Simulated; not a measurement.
# S2PAgZr2Pt6, r2SCAN: a self-consistent calculation at fixed positions

Program: an electronic-structure code (development build), plane waves with its own PAW datasets. The cell is a stack of two films. It was generated, and needn't be a real material.

## Input

Lengths are in Å, energies in eV and positions fractional. Keys for the starting density, mixing and convergence are left out.

```yaml
crystal:
  lattice:
    - [3.963658, 0.034104, 0.015323]
    - [0.034104, 4.016858, 0.025155]
    - [0.056314, 0.092447, 14.601517]
  atoms:
    - { symbol: S, position: [0.380403, 0.870935, 0.270106] }
    - { symbol: S, position: [0.901862, 0.389995, 0.088936] }
    - { symbol: P, position: [0.423261, 0.834832, 0.100072] }
    - { symbol: Ag, position: [0.922125, 0.354943, 0.26282] }
    - { symbol: Zr, position: [0.39714, 0.148782, 0.605374] }
    - { symbol: Zr, position: [0.492262, 0.197542, 0.906453] }
    - { symbol: Pt, position: [0.014869, 0.169498, 0.471187] }
    - { symbol: Pt, position: [0.014581, 0.157798, 0.746657] }
    - { symbol: Pt, position: [0.006428, 0.658113, 0.609679] }
    - { symbol: Pt, position: [0.961314, 0.647399, 0.912819] }
    - { symbol: Pt, position: [0.434253, 0.677477, 0.457705] }
    - { symbol: Pt, position: [0.518013, 0.744008, 0.758645] }
kpoints:
  mp_grid: { grid: [5, 5, 2], shift: [0.5, 0.5, 0.0] }
magnetization:
  spin_polarized: false
scf:
  occupations: { method: fermi_dirac }
  lower_state_search: "off"
hamiltonian:
  pseudopotentials: { kind: paw }
  xc: r2scan
basis:
  ecutwfc: 500
```

## Result

- Free energy: -93787.8594 eV per cell, -7815.6550 eV per atom (its zero depends on the PAW datasets)
- Energy extrapolated to zero smearing: -93787.7763 eV per cell
- Valence electrons: 168
- k-points at the start of the run: 26
- Spin: not polarised

Electrons near each atom are the smooth valence density's integral over a sphere (radii in Å: S 1.32, P 1.39, Ag 1.40, Zr 1.40, Pt 1.40). The spheres may overlap, only waves up to 11 Å⁻¹ are summed, and the values aren't ionic charges.

| Atom | Electrons |
|---|---|
| S 1 | 5.14 |
| S 2 | 5.11 |
| P 3 | 3.99 |
| Ag 4 | 17.90 |
| Zr 5 | 10.35 |
| Zr 6 | 9.86 |
| Pt 7 | 17.05 |
| Pt 8 | 17.13 |
| Pt 9 | 17.18 |
| Pt 10 | 16.99 |
| Pt 11 | 16.92 |
| Pt 12 | 17.07 |

Long-wave Fourier components of the smooth valence density, as its integral over the cell times exp(-iG·r), in electrons:

| h k l | d, Å | Re | Im |
|---|---|---|---|
| 0 0 1 | 14.600 | -25.2 | 31.0 |
| 0 0 2 | 7.300 | -4.94 | 8.71 |
| 0 0 3 | 4.867 | -12.6 | 9.15 |
| 0 1 0 | 4.016 | -8.91 | 1.95 |
| 1 0 0 | 3.963 | 24.8 | -3.42 |
| 0 1 1 | 3.885 | -19.3 | 10.4 |
| 0 1 -1 | 3.860 | 10.3 | -8.91 |
| 1 0 1 | 3.832 | 1.67 | 10.9 |
| 1 0 -1 | 3.817 | -7.62 | 15.8 |
| 0 0 4 | 3.650 | 22.9 | 14.7 |
| 0 1 2 | 3.538 | -3.21 | 5.93 |
| 0 1 -2 | 3.500 | -2.22 | 11.1 |
| 1 0 2 | 3.494 | -7.82 | -14.1 |
| 1 0 -2 | 3.472 | 0.29 | -4.51 |

This state isn't known to be the ground state.
